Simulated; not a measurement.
# NIrCa3, PBE: a self-consistent calculation at fixed positions

Program: an electronic-structure code (development build), plane waves with its own PAW datasets. The cell is a known structure type with other elements put in, at an estimated volume. It was generated, and needn't be a real material.

## Input

Lengths are in Å, energies in eV and positions fractional. Keys for the starting density, mixing and convergence are left out.

```yaml
crystal:
  lattice:
    - [4.83365, 0.0, 0.0]
    - [0.0, 4.83365, 0.0]
    - [0.0, 0.0, 4.83365]
  atoms:
    - { symbol: "N", position: [0.0, 0.0, 0.0] }
    - { symbol: Ir, position: [0.5, 0.5, 0.5] }
    - { symbol: Ca, position: [0.0, 0.5, 0.5] }
    - { symbol: Ca, position: [0.5, 0.0, 0.5] }
    - { symbol: Ca, position: [0.5, 0.5, 0.0] }
kpoints:
  mp_grid: { grid: [4, 4, 4], shift: [0.0, 0.0, 0.0] }
magnetization:
  spin_polarized: false
scf:
  occupations: { method: fermi_dirac }
  lower_state_search: "off"
hamiltonian:
  pseudopotentials: { kind: paw }
  xc: pbe
basis:
  ecutwfc: 420
```

## Result

- Free energy: -17765.0996 eV per cell, -3553.0199 eV per atom (its zero depends on the PAW datasets)
- Energy extrapolated to zero smearing: -17765.0806 eV per cell
- Valence electrons: 52
- k-points at the start of the run: 10
- Spin: not polarised

Electrons near each atom are the smooth valence density's integral over a sphere (radii in Å: N 1.02, Ir 1.40, Ca 1.40). The spheres may overlap, only waves up to 11 Å⁻¹ are summed, and the values aren't ionic charges.

| Atom | Electrons |
|---|---|
| N 1 | 4.29 |
| Ir 2 | 16.72 |
| Ca 3 | 8.93 |
| Ca 4 | 8.93 |
| Ca 5 | 8.93 |

Long-wave Fourier components of the smooth valence density, as its integral over the cell times exp(-iG·r), in electrons:

| h k l | d, Å | Re | Im |
|---|---|---|---|
| 0 0 1 | 4.834 | -17.1 | 0.00 |
| 0 1 0 | 4.834 | -17.1 | 0.00 |
| 1 0 0 | 4.834 | -17.1 | 0.00 |
| 0 1 1 | 3.418 | 9.05 | 0.00 |
| 0 1 -1 | 3.418 | 9.05 | 0.00 |
| 1 0 1 | 3.418 | 9.05 | 0.00 |
| 1 0 -1 | 3.418 | 9.05 | 0.00 |
| 1 1 0 | 3.418 | 9.05 | 0.00 |
| 1 -1 0 | 3.418 | 9.05 | 0.00 |
| 1 1 1 | 2.791 | 9.71 | 0.00 |
| 1 1 -1 | 2.791 | 9.71 | 0.00 |
| 1 -1 1 | 2.791 | 9.71 | 0.00 |
| 1 -1 -1 | 2.791 | 9.71 | 0.00 |
| 0 0 2 | 2.417 | 24.2 | 0.00 |

This state isn't known to be the ground state.
